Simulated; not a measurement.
# Se4In2Tl2, Hartree-Fock: a self-consistent calculation at fixed positions

Program: an electronic-structure code (development build), plane waves with its own PAW datasets. The cell matches entry 1538261 of the Crystallography Open Database, at 0.987 times its volume per atom.

## Input

Lengths are in Å, energies in eV and positions fractional. Keys for the starting density, mixing and convergence are left out.

```yaml
crystal:
  lattice:
    - [-3.992304, 3.992304, 3.397938]
    - [3.992304, -3.992304, 3.397938]
    - [3.992304, 3.992304, -3.397938]
  atoms:
    - { symbol: Se, position: [0.6731, 0.1731, 0.8462] }
    - { symbol: Se, position: [0.1731, 0.3269, 0.5] }
    - { symbol: Se, position: [0.3269, 0.8269, 0.1538] }
    - { symbol: Se, position: [0.8269, 0.6731, 0.5] }
    - { symbol: In, position: [0.25, 0.25, 0.0] }
    - { symbol: In, position: [0.75, 0.75, 0.0] }
    - { symbol: Tl, position: [0.75, 0.25, 0.5] }
    - { symbol: Tl, position: [0.25, 0.75, 0.5] }
kpoints:
  mp_grid: { grid: [2, 2, 2], shift: [0, 0, 0] }
magnetization:
  spin_polarized: false
scf:
  occupations: { method: gaussian, width: 0.2662 }
hamiltonian:
  pseudopotentials: { kind: paw }
  xc: hf
basis:
  ecutwfc: 420
```

## Result

The hybrid ran on the mesh above. Its free energy and density were then corrected to a 4×4×3 mesh, by adding the change that a PBE run showed between the two meshes.

- Free energy: -55420.7687 eV per cell, -6927.5961 eV per atom (its zero depends on the PAW datasets)
- Valence electrons: 116
- k-points at the start of the run: 4
- Spin: not polarised

Electrons near each atom are the smooth valence density's integral over a sphere (radii in Å: Se 1.40, In 1.40, Tl 1.40). The spheres may overlap, only waves up to 11 Å⁻¹ are summed, and the values aren't ionic charges.

| Atom | Electrons |
|---|---|
| Se 1 | 15.11 |
| Se 2 | 15.11 |
| Se 3 | 15.11 |
| Se 4 | 15.11 |
| In 5 | 11.19 |
| In 6 | 11.19 |
| Tl 7 | 11.34 |
| Tl 8 | 11.34 |

Long-wave Fourier components of the smooth valence density, as its integral over the cell times exp(-iG·r), in electrons:

| h k l | d, Å | Re | Im |
|---|---|---|---|
| 1 -1 0 | 5.646 | -11.8 | 0.00 |
| 0 0 1 | 5.646 | -11.8 | 0.00 |
| 1 -1 -1 | 3.992 | 7.02 | 0.00 |
| 1 -1 1 | 3.992 | 7.02 | 0.00 |
| 1 1 -1 | 3.398 | 15.3 | 0.00 |
| 0 1 1 | 3.161 | 32.9 | 0.00 |
| 0 1 -2 | 3.161 | -32.9 | 0.00 |
| 1 0 1 | 3.161 | -32.9 | 0.00 |
| 1 0 -2 | 3.161 | 32.9 | 0.00 |
| 1 -2 0 | 3.161 | -32.9 | 0.00 |
| 1 -2 1 | 3.161 | 32.9 | 0.00 |
| 2 -1 0 | 3.161 | 32.9 | 0.00 |
| 2 -1 -1 | 3.161 | -32.9 | 0.00 |
| 0 2 -1 | 2.911 | -10.6 | 0.00 |

This state isn't known to be the ground state.
